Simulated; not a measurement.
# K2Sm2S4, LDA +U: a self-consistent calculation at fixed positions

Program: an electronic-structure code (development build), plane waves with its own PAW datasets. The cell is a known structure type with other elements put in, at an estimated volume. It was generated, and needn't be a real material.

## Input

Lengths are in Å, energies in eV and positions fractional. Keys for the starting density, mixing and convergence are left out.

```yaml
crystal:
  lattice:
    - [0.0, 6.94201217, 0.0]
    - [4.00797636, 0.0, 0.0]
    - [-2.00398818, 1.15699906, 7.3150903]
  atoms:
    - { symbol: K, position: [0.0, 0.0, 0.0] }
    - { symbol: K, position: [0.5, 0.5, 0.0] }
    - { symbol: Sm, position: [0.25, 0.25, 0.5] }
    - { symbol: Sm, position: [0.75, 0.75, 0.5] }
    - { symbol: S, position: [0.382965, 0.851105, 0.70221] }
    - { symbol: S, position: [0.882965, 0.351105, 0.70221] }
    - { symbol: S, position: [0.117035, 0.648895, 0.29779] }
    - { symbol: S, position: [0.617035, 0.148895, 0.29779] }
kpoints:
  mp_grid: { grid: [3, 5, 3], shift: [0.5, 0.0, 0.0] }
magnetization:
  spin_polarized: true
scf:
  occupations: { method: fermi_dirac }
hamiltonian:
  pseudopotentials: { kind: paw }
  xc: lda
  hubbard:
    projectors: all-electron-ortho-atomic
    sites: [{ species: Sm, l: f, u_eff: 4.6 }]
basis:
  ecutwfc: 420
```

## Result

- Free energy: -22579.6268 eV per cell, -2822.4533 eV per atom (its zero depends on the PAW datasets)
- Energy extrapolated to zero smearing: -22579.6238 eV per cell
- Valence electrons: 74
- k-points at the start of the run: 23 (the crystal's symmetry wasn't imposed)
- Spin: collinear
- Total spin moment of the cell: about 10.0 μB

Electrons near each atom are the smooth valence density's integral over a sphere (radii in Å: K 1.40, Sm 1.40, S 1.32). The spheres may overlap, only waves up to 11 Å⁻¹ are summed, and the values aren't ionic charges. The spin moments are the program's own, from other spheres that don't overlap.

| Atom | Electrons | Spin moment, μB |
|---|---|---|
| K 1 | 7.86 | 0.00 |
| K 2 | 7.86 | 0.00 |
| Sm 3 | 13.68 | 5.06 |
| Sm 4 | 13.68 | 5.06 |
| S 5 | 5.38 | -0.07 |
| S 6 | 5.38 | -0.07 |
| S 7 | 5.38 | -0.07 |
| S 8 | 5.38 | -0.07 |

Long-wave Fourier components of the smooth valence density, as its integral over the cell times exp(-iG·r), in electrons:

| h k l | d, Å | Re | Im |
|---|---|---|---|
| 0 0 1 | 7.315 | -18.6 | 0.00 |
| 0 0 2 | 3.658 | 20.3 | 0.00 |
| 1 1 0 | 3.428 | -6.69 | 0.00 |
| 1 -1 1 | 3.428 | -6.69 | 0.00 |
| 2 0 0 | 3.428 | -6.69 | 0.00 |
| 1 1 -1 | 3.309 | 17.5 | 0.00 |
| 1 -1 0 | 3.309 | 17.5 | 0.00 |
| 2 0 1 | 3.309 | 17.5 | 0.00 |
| 1 1 1 | 2.933 | 36.2 | 0.00 |
| 1 -1 2 | 2.933 | 36.2 | 0.00 |
| 2 0 -1 | 2.933 | 36.2 | 0.00 |
| 1 1 -2 | 2.723 | -2.15 | 0.00 |
| 1 -1 -1 | 2.723 | -2.15 | 0.00 |
| 2 0 2 | 2.723 | -2.15 | 0.00 |

This state isn't known to be the ground state. An open f shell has many self-consistent states, and a run often ends in a higher one.
